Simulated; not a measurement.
# B3N6ZrSr4, r2SCAN: a self-consistent calculation at fixed positions

Program: an electronic-structure code (development build), plane waves with its own PAW datasets. The cell is a known structure type with other elements put in, then strained and with its atoms displaced. It was generated, and needn't be a real material.

## Input

Lengths are in Å, energies in eV and positions fractional. Keys for the starting density, mixing and convergence are left out.

```yaml
crystal:
  lattice:
    - [-3.728445, 3.691607, 3.747773]
    - [3.739368, -3.721526, 3.788616]
    - [3.745571, 3.738652, -3.777692]
  atoms:
    - { symbol: B, position: [0.008334, 0.511217, 0.504904] }
    - { symbol: B, position: [0.486317, 0.00289, 0.491889] }
    - { symbol: B, position: [0.495787, 0.485103, 0.992299] }
    - { symbol: "N", position: [0.988296, 0.326403, 0.317348] }
    - { symbol: "N", position: [0.275103, 0.968207, 0.289391] }
    - { symbol: "N", position: [0.004104, 0.661262, 0.668047] }
    - { symbol: "N", position: [0.676762, 0.00383, 0.646837] }
    - { symbol: "N", position: [0.328031, 0.32583, 0.999333] }
    - { symbol: "N", position: [0.667885, 0.678877, 0.008498] }
    - { symbol: Zr, position: [0.970396, 0.977928, 0.9784] }
    - { symbol: Sr, position: [0.514572, 0.500649, 0.487535] }
    - { symbol: Sr, position: [0.511969, 0.007303, 0.02228] }
    - { symbol: Sr, position: [0.001682, 0.996505, 0.491598] }
    - { symbol: Sr, position: [0.999909, 0.496775, 0.998126] }
kpoints:
  mp_grid: { grid: [4, 4, 4], shift: [0.0, 0.5, 0.0] }
magnetization:
  spin_polarized: false
scf:
  occupations: { method: fermi_dirac, width: 0.0285 }
  lower_state_search: "off"
hamiltonian:
  pseudopotentials: { kind: paw }
  xc: r2scan
basis:
  ecutwfc: 500
```

## Result

- Free energy: -21207.9811 eV per cell, -1514.8558 eV per atom (its zero depends on the PAW datasets)
- Energy extrapolated to zero smearing: -21207.9733 eV per cell
- Valence electrons: 91
- k-points at the start of the run: 32
- Spin: not polarised

Electrons near each atom are the smooth valence density's integral over a sphere (radii in Å: B 1.15, N 1.02, Zr 1.40, Sr 1.40). The spheres may overlap, only waves up to 11 Å⁻¹ are summed, and the values aren't ionic charges.

| Atom | Electrons |
|---|---|
| B 1 | 5.11 |
| B 2 | 4.35 |
| B 3 | 4.79 |
| N 4 | 5.16 |
| N 5 | 5.08 |
| N 6 | 5.34 |
| N 7 | 5.18 |
| N 8 | 5.24 |
| N 9 | 5.16 |
| Zr 10 | 10.12 |
| Sr 11 | 8.13 |
| Sr 12 | 8.15 |
| Sr 13 | 8.16 |
| Sr 14 | 8.15 |

Long-wave Fourier components of the smooth valence density, as its integral over the cell times exp(-iG·r), in electrons:

| h k l | d, Å | Re | Im |
|---|---|---|---|
| 0 1 0 | 5.319 | 7.47 | 1.55 |
| 0 1 -1 | 5.312 | 7.05 | 0.70 |
| 1 0 -1 | 5.303 | 6.86 | -1.19 |
| 0 0 1 | 5.285 | 8.12 | -1.82 |
| 1 0 0 | 5.270 | 9.01 | 2.23 |
| 1 -1 0 | 5.261 | 7.53 | -0.44 |
| 1 1 -1 | 3.768 | 0.71 | 2.84 |
| 1 -1 -1 | 3.742 | 1.26 | -0.12 |
| 1 -1 1 | 3.715 | 0.39 | 1.41 |
| 0 2 -1 | 3.075 | -7.97 | 2.20 |
| 1 1 -2 | 3.073 | -7.06 | -1.28 |
| 1 1 0 | 3.063 | -4.42 | 1.77 |
| 1 0 -2 | 3.061 | -6.77 | 0.15 |
| 0 1 1 | 3.059 | -4.90 | -0.66 |

This state isn't known to be the ground state.
